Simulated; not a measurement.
# HgH5, PBE: a self-consistent calculation at fixed positions

Program: an electronic-structure code (development build), plane waves with its own PAW datasets. The system is an isolated atom, molecule or cluster in a periodic box.

## Input

Lengths are in Å, energies in eV and positions fractional. Keys for the starting density, mixing and convergence are left out.

```yaml
crystal:
  lattice:
    - [10.105353, 0.0, 0.0]
    - [0.0, 10.105353, 0.0]
    - [0.0, 0.0, 10.105353]
  atoms:
    - { symbol: Hg, position: [0.5, 0.5, 0.5] }
    - { symbol: H, position: [0.649893991, 0.5, 0.5] }
    - { symbol: H, position: [0.425053004, 0.629812004, 0.5] }
    - { symbol: H, position: [0.425053004, 0.370187996, 0.5] }
    - { symbol: H, position: [0.5, 0.5, 0.649893991] }
    - { symbol: H, position: [0.5, 0.5, 0.350106009] }
kpoints:
  mp_grid: { grid: [1, 1, 1], shift: [0.0, 0.0, 0.0] }
magnetization:
  spin_polarized: false
scf:
  occupations: { method: fermi_dirac, width: 0.0215 }
  lower_state_search: "off"
hamiltonian:
  pseudopotentials: { kind: paw }
  xc: pbe
basis:
  ecutwfc: 420
```

## Result

- Free energy: -13885.2501 eV per cell, -2314.2083 eV per atom (its zero depends on the PAW datasets)
- Energy extrapolated to zero smearing: -13885.2259 eV per cell
- Valence electrons: 25
- k-points at the start of the run: 1
- Spin: not polarised

Electrons near each atom are the smooth valence density's integral over a sphere (radii in Å: Hg 1.40, H 0.66). The spheres may overlap, only waves up to 11 Å⁻¹ are summed, and the values aren't ionic charges.

| Atom | Electrons |
|---|---|
| Hg 1 | 19.67 |
| H 2 | 0.73 |
| H 3 | 0.73 |
| H 4 | 0.73 |
| H 5 | 0.76 |
| H 6 | 0.76 |

Long-wave Fourier components of the smooth valence density, as its integral over the cell times exp(-iG·r), in electrons:

| h k l | d, Å | Re | Im |
|---|---|---|---|
| 0 0 1 | 10.105 | -23.0 | 0.00 |
| 0 1 0 | 10.105 | -23.2 | 0.00 |
| 1 0 0 | 10.105 | -23.2 | -0.09 |
| 0 1 1 | 7.146 | 21.4 | 0.00 |
| 0 1 -1 | 7.146 | 21.4 | 0.00 |
| 1 0 1 | 7.146 | 21.4 | 0.09 |
| 1 0 -1 | 7.146 | 21.4 | 0.09 |
| 1 1 0 | 7.146 | 21.7 | -0.17 |
| 1 -1 0 | 7.146 | 21.7 | -0.17 |
| 1 1 1 | 5.834 | -20.0 | 0.16 |
| 1 1 -1 | 5.834 | -20.0 | 0.16 |
| 1 -1 1 | 5.834 | -20.0 | 0.16 |
| 1 -1 -1 | 5.834 | -20.0 | 0.16 |
| 0 0 2 | 5.053 | 18.6 | 0.00 |

This state isn't known to be the ground state.
